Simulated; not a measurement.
# Cl4Ge, a composed functional: a self-consistent calculation at fixed positions

Program: an electronic-structure code (development build), plane waves with its own PAW datasets. The cell is a known structure type with other elements put in, then strained and with its atoms displaced. It was generated, and needn't be a real material.

## Input

Lengths are in Å, energies in eV and positions fractional. Keys for the starting density, mixing and convergence are left out.

```yaml
crystal:
  lattice:
    - [4.035364, 4.311162, 0.023115]
    - [4.036589, -4.312328, -0.010027]
    - [-0.005876, -0.014171, -3.638704]
  atoms:
    - { symbol: Cl, position: [0.153763, 0.81847, 0.519948] }
    - { symbol: Cl, position: [0.795995, 0.149373, 0.479196] }
    - { symbol: Ge, position: [0.02485, 0.978276, 0.974626] }
    - { symbol: Cl, position: [0.221653, 0.27551, 0.041539] }
    - { symbol: Cl, position: [0.726947, 0.721718, 0.057704] }
kpoints:
  mp_grid: { grid: [3, 3, 5], shift: [0.5, 0.5, 0.0] }
magnetization:
  spin_polarized: false
scf:
  occupations: { method: fermi_dirac, width: 0.0988 }
  lower_state_search: "off"
hamiltonian:
  pseudopotentials: { kind: paw }
  xc: { exchange: r2scan, correlation: pbe }
basis:
  ecutwfc: 500
```

## Result

- Free energy: -8639.9874 eV per cell, -1727.9975 eV per atom (its zero depends on the PAW datasets)
- Energy extrapolated to zero smearing: -8639.9871 eV per cell
- Valence electrons: 42
- k-points at the start of the run: 23
- Spin: not polarised

Electrons near each atom are the smooth valence density's integral over a sphere (radii in Å: Cl 1.28, Ge 1.40). The spheres may overlap, only waves up to 11 Å⁻¹ are summed, and the values aren't ionic charges.

| Atom | Electrons |
|---|---|
| Cl 1 | 6.41 |
| Cl 2 | 6.27 |
| Ge 3 | 13.46 |
| Cl 4 | 6.34 |
| Cl 5 | 6.23 |

Long-wave Fourier components of the smooth valence density, as its integral over the cell times exp(-iG·r), in electrons:

| h k l | d, Å | Re | Im |
|---|---|---|---|
| 0 1 0 | 5.894 | 16.0 | 2.11 |
| 1 0 0 | 5.892 | 17.2 | -0.78 |
| 1 -1 0 | 4.312 | 14.9 | -1.96 |
| 1 1 0 | 4.036 | 10.4 | 0.51 |
| 0 0 1 | 3.639 | 9.72 | -0.94 |
| 1 0 -1 | 3.107 | 5.00 | -3.66 |
| 0 1 1 | 3.100 | 3.94 | 2.54 |
| 0 1 -1 | 3.092 | 5.34 | -0.94 |
| 1 0 1 | 3.085 | 7.92 | -0.44 |
| 0 2 0 | 2.947 | -0.62 | 1.75 |
| 2 0 0 | 2.946 | -1.48 | -6.27 |
| 1 -1 -1 | 2.791 | 16.5 | -1.13 |
| 1 -1 1 | 2.770 | 19.0 | -1.96 |
| 1 -2 0 | 2.708 | 0.33 | -3.70 |

This state isn't known to be the ground state.
